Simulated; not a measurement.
# PBO4, r2SCAN: a self-consistent calculation at fixed positions

Program: an electronic-structure code (development build), plane waves with its own PAW datasets. The cell is a known structure type with other elements put in, at an estimated volume, with no exact symmetry. It was generated, and needn't be a real material.

## Input

Lengths are in Å, energies in eV and positions fractional. Keys for the starting density, mixing and convergence are left out.

```yaml
crystal:
  lattice:
    - [0.00956127, 4.3629579, -0.00070898]
    - [4.33872954, 0.00956127, -0.01926353]
    - [2.18890931, 2.18680224, -3.30705712]
  atoms:
    - { symbol: P, position: [0.99047, 0.990754, 0.999419] }
    - { symbol: B, position: [0.742954, 0.255825, 0.48673] }
    - { symbol: O, position: [0.399202, 0.259633, 0.750249] }
    - { symbol: O, position: [0.725852, 0.13135, 0.265971] }
    - { symbol: O, position: [0.866899, 0.990854, 0.74937] }
    - { symbol: O, position: [0.000938, 0.6105, 0.261994] }
kpoints:
  mp_grid: { grid: [5, 5, 6], shift: [0.5, 0.0, 0.5] }
magnetization:
  spin_polarized: false
scf:
  occupations: { method: fermi_dirac, width: 0.0308 }
  lower_state_search: "off"
hamiltonian:
  pseudopotentials: { kind: paw }
  xc: r2scan
basis:
  ecutwfc: 500
```

## Result

- Free energy: -3194.1049 eV per cell, -532.3508 eV per atom (its zero depends on the PAW datasets)
- Energy extrapolated to zero smearing: -3194.1049 eV per cell
- Valence electrons: 32
- k-points at the start of the run: 75
- Spin: not polarised

Electrons near each atom are the smooth valence density's integral over a sphere (radii in Å: P 1.39, B 1.15, O 0.95). The spheres may overlap, only waves up to 11 Å⁻¹ are summed, and the values aren't ionic charges.

| Atom | Electrons |
|---|---|
| P 1 | 9.60 |
| B 2 | 5.54 |
| O 3 | 6.05 |
| O 4 | 6.09 |
| O 5 | 6.10 |
| O 6 | 6.12 |

Long-wave Fourier components of the smooth valence density, as its integral over the cell times exp(-iG·r), in electrons:

| h k l | d, Å | Re | Im |
|---|---|---|---|
| 0 1 1 | 3.639 | 6.12 | 6.77 |
| 1 0 1 | 3.639 | 6.04 | -6.66 |
| 1 0 0 | 3.638 | 5.50 | 7.15 |
| 0 1 0 | 3.610 | 6.16 | -6.40 |
| 0 0 1 | 3.297 | -0.30 | -0.05 |
| 1 1 1 | 3.083 | -0.55 | 0.55 |
| 1 -1 0 | 3.070 | -0.72 | -0.78 |
| 1 1 2 | 2.259 | 0.52 | -10.6 |
| 1 -1 -1 | 2.253 | 1.79 | -10.6 |
| 1 1 0 | 2.245 | 1.03 | 11.0 |
| 1 -1 1 | 2.240 | 1.63 | 10.6 |
| 2 0 1 | 2.182 | -6.54 | 0.83 |
| 0 2 1 | 2.169 | -6.46 | 0.37 |
| 0 1 2 | 1.968 | -2.07 | 2.84 |

This state isn't known to be the ground state.
